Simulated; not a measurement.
# HInGaCa, r2SCAN: a self-consistent calculation at fixed positions

Program: an electronic-structure code (development build), plane waves with its own PAW datasets. The cell is a known structure type with other elements put in, then strained and with its atoms displaced. It was generated, and needn't be a real material.

## Input

Lengths are in Å, energies in eV and positions fractional. Keys for the starting density, mixing and convergence are left out.

```yaml
crystal:
  lattice:
    - [2.15156, 3.688293, -0.009714]
    - [-2.315436, 3.782907, 0.004135]
    - [-0.015689, -0.003649, 5.042717]
  atoms:
    - { symbol: H, position: [0.654519, 0.685093, 0.958638] }
    - { symbol: In, position: [0.335041, 0.313154, 0.458314] }
    - { symbol: Ga, position: [0.651648, 0.678068, 0.612873] }
    - { symbol: Ca, position: [0.006278, 0.991517, 0.995289] }
kpoints:
  mp_grid: { grid: [5, 5, 4], shift: [0.0, 0.5, 0.0] }
magnetization:
  spin_polarized: false
scf:
  occupations: { method: fermi_dirac }
  lower_state_search: "off"
hamiltonian:
  pseudopotentials: { kind: paw }
  xc: r2scan
basis:
  ecutwfc: 500
```

## Result

- Free energy: -11240.8639 eV per cell, -2810.2160 eV per atom (its zero depends on the PAW datasets)
- Energy extrapolated to zero smearing: -11240.8283 eV per cell
- Valence electrons: 37
- k-points at the start of the run: 51
- Spin: not polarised

Electrons near each atom are the smooth valence density's integral over a sphere (radii in Å: H 0.66, In 1.40, Ga 1.40, Ca 1.40). The spheres may overlap, only waves up to 11 Å⁻¹ are summed, and the values aren't ionic charges.

| Atom | Electrons |
|---|---|
| H 1 | 0.65 |
| In 2 | 11.59 |
| Ga 3 | 12.17 |
| Ca 4 | 8.34 |

Long-wave Fourier components of the smooth valence density, as its integral over the cell times exp(-iG·r), in electrons:

| h k l | d, Å | Re | Im |
|---|---|---|---|
| 0 0 1 | 5.043 | -10.1 | 5.04 |
| 0 1 0 | 3.906 | -1.72 | 1.85 |
| 1 0 0 | 3.760 | -4.43 | 0.90 |
| 1 1 0 | 3.733 | -4.17 | -2.25 |
| 0 1 1 | 3.095 | 3.89 | -0.19 |
| 0 1 -1 | 3.081 | 18.8 | 3.24 |
| 1 0 -1 | 3.023 | 19.6 | 3.35 |
| 1 0 1 | 3.006 | 6.20 | -1.36 |
| 1 1 -1 | 3.003 | 5.91 | 1.28 |
| 1 1 1 | 2.998 | 19.7 | -1.84 |
| 0 0 2 | 2.521 | 12.1 | -4.36 |
| 1 -1 0 | 2.232 | 17.5 | 0.20 |
| 1 2 0 | 2.215 | 17.3 | 1.13 |
| 2 1 0 | 2.135 | 16.8 | 1.31 |

This state isn't known to be the ground state.
